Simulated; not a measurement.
# IrLa2In8, r2SCAN: a self-consistent calculation at fixed positions

Program: an electronic-structure code (development build), plane waves with its own PAW datasets. The cell is disordered. It was generated, and needn't be a real material.

## Input

Lengths are in Å, energies in eV and positions fractional. Keys for the starting density, mixing and convergence are left out.

```yaml
crystal:
  lattice:
    - [7.038647, 0.754476, -0.423494]
    - [0.255973, 6.846967, 0.360707]
    - [-1.316417, 0.359479, 5.933298]
  atoms:
    - { symbol: Ir, position: [0.016454, 0.99056, 0.581713] }
    - { symbol: La, position: [0.427791, 0.284965, 0.186378] }
    - { symbol: La, position: [0.143009, 0.666121, 0.318721] }
    - { symbol: In, position: [0.423686, 0.935021, 0.909036] }
    - { symbol: In, position: [0.871926, 0.332543, 0.25234] }
    - { symbol: In, position: [0.802967, 0.608165, 0.544233] }
    - { symbol: In, position: [0.580892, 0.562137, 0.85628] }
    - { symbol: In, position: [0.489199, 0.889365, 0.495144] }
    - { symbol: In, position: [0.813708, 0.856316, 0.880142] }
    - { symbol: In, position: [0.720582, 0.241789, 0.678527] }
    - { symbol: In, position: [0.136296, 0.327629, 0.703929] }
kpoints:
  mp_grid: { grid: [3, 3, 3], shift: [0.0, 0.0, 0.5] }
magnetization:
  spin_polarized: false
scf:
  occupations: { method: fermi_dirac }
  lower_state_search: "off"
hamiltonian:
  pseudopotentials: { kind: paw }
  xc: r2scan
basis:
  ecutwfc: 500
```

## Result

- Free energy: -69369.3635 eV per cell, -6306.3058 eV per atom (its zero depends on the PAW datasets)
- Energy extrapolated to zero smearing: -69369.2553 eV per cell
- Valence electrons: 143
- k-points at the start of the run: 14
- Spin: not polarised

Electrons near each atom are the smooth valence density's integral over a sphere (radii in Å: Ir 1.40, La 1.40, In 1.40). The spheres may overlap, only waves up to 11 Å⁻¹ are summed, and the values aren't ionic charges.

| Atom | Electrons |
|---|---|
| Ir 1 | 15.89 |
| La 2 | 8.34 |
| La 3 | 8.31 |
| In 4 | 11.61 |
| In 5 | 11.62 |
| In 6 | 11.78 |
| In 7 | 11.74 |
| In 8 | 11.74 |
| In 9 | 11.76 |
| In 10 | 11.68 |
| In 11 | 11.67 |

Long-wave Fourier components of the smooth valence density, as its integral over the cell times exp(-iG·r), in electrons:

| h k l | d, Å | Re | Im |
|---|---|---|---|
| 1 0 0 | 6.730 | 2.81 | 19.5 |
| 0 1 0 | 6.721 | 5.50 | 0.85 |
| 0 0 1 | 5.805 | -18.6 | 26.7 |
| 1 1 0 | 5.234 | -3.74 | -16.5 |
| 1 0 -1 | 5.188 | -9.18 | -0.76 |
| 0 1 1 | 4.750 | -7.90 | 11.9 |
| 1 -1 0 | 4.388 | -0.24 | -0.76 |
| 1 1 -1 | 4.114 | -11.2 | 8.16 |
| 0 1 -1 | 4.106 | 0.92 | -10.1 |
| 1 -1 -1 | 4.099 | 12.5 | -19.9 |
| 1 0 1 | 3.882 | -28.0 | -4.09 |
| 1 1 1 | 3.694 | 2.21 | 5.23 |
| 2 0 0 | 3.365 | 8.73 | 5.82 |
| 0 2 0 | 3.360 | 0.26 | 20.8 |

This state isn't known to be the ground state.
